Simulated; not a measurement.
# Dy2Cr2O8, PBE: a self-consistent calculation at fixed positions

Program: an electronic-structure code (development build), plane waves with its own PAW datasets. The cell matches entry 1008138 of the Crystallography Open Database, at 1.041 times its volume per atom.

## Input

Lengths are in Å, energies in eV and positions fractional. Keys for the starting density, mixing and convergence are left out.

```yaml
crystal:
  lattice:
    - [-3.619987, 3.619987, 3.179589]
    - [3.619987, -3.619987, 3.179589]
    - [3.619987, 3.619987, -3.179589]
  atoms:
    - { symbol: Dy, position: [0.0, 0.0, 0.0] }
    - { symbol: Dy, position: [0.75, 0.25, 0.5] }
    - { symbol: Cr, position: [0.5, 0.5, 0.0] }
    - { symbol: Cr, position: [0.25, 0.75, 0.5] }
    - { symbol: O, position: [0.514, 0.332, 0.182] }
    - { symbol: O, position: [0.082, 0.4, 0.318] }
    - { symbol: O, position: [0.15, 0.332, 0.818] }
    - { symbol: O, position: [0.082, 0.764, 0.682] }
    - { symbol: O, position: [0.236, 0.918, 0.318] }
    - { symbol: O, position: [0.668, 0.486, 0.818] }
    - { symbol: O, position: [0.6, 0.918, 0.682] }
    - { symbol: O, position: [0.668, 0.85, 0.182] }
kpoints:
  mp_grid: { grid: [4, 4, 4], shift: [0.0, 0.0, 0.0] }
magnetization:
  spin_polarized: false
scf:
  occupations: { method: fermi_dirac }
  lower_state_search: "off"
hamiltonian:
  pseudopotentials: { kind: paw }
  xc: pbe
basis:
  ecutwfc: 420
```

## Result

- Free energy: -32509.1674 eV per cell, -2709.0973 eV per atom (its zero depends on the PAW datasets)
- Energy extrapolated to zero smearing: -32508.3527 eV per cell
- Valence electrons: 116
- k-points at the start of the run: 13
- Spin: not polarised

Electrons near each atom are the smooth valence density's integral over a sphere (radii in Å: Dy 1.40, Cr 1.40, O 0.95). The spheres may overlap, only waves up to 11 Å⁻¹ are summed, and the values aren't ionic charges.

| Atom | Electrons |
|---|---|
| Dy 1 | 17.86 |
| Dy 2 | 17.86 |
| Cr 3 | 16.12 |
| Cr 4 | 16.12 |
| O 5 | 5.69 |
| O 6 | 5.69 |
| O 7 | 5.69 |
| O 8 | 5.69 |
| O 9 | 5.69 |
| O 10 | 5.69 |
| O 11 | 5.69 |
| O 12 | 5.69 |

Long-wave Fourier components of the smooth valence density, as its integral over the cell times exp(-iG·r), in electrons:

| h k l | d, Å | Re | Im |
|---|---|---|---|
| 0 1 0 | 4.778 | 2.58 | -2.58 |
| 0 1 -1 | 4.778 | 2.58 | 2.58 |
| 1 0 0 | 4.778 | 2.58 | 2.58 |
| 1 0 -1 | 4.778 | 2.58 | -2.58 |
| 1 -1 1 | 3.620 | 55.5 | 0.00 |
| 1 -1 -1 | 3.620 | 55.5 | 0.00 |
| 0 1 1 | 2.885 | -3.69 | -3.69 |
| 0 1 -2 | 2.885 | -3.69 | 3.69 |
| 1 0 1 | 2.885 | -3.69 | 3.69 |
| 1 0 -2 | 2.885 | -3.69 | -3.69 |
| 1 -2 0 | 2.885 | -3.69 | 3.69 |
| 1 -2 1 | 2.885 | -3.69 | -3.69 |
| 2 -1 0 | 2.885 | -3.69 | 3.69 |
| 2 -1 -1 | 2.885 | -3.69 | -3.69 |

This state isn't known to be the ground state.
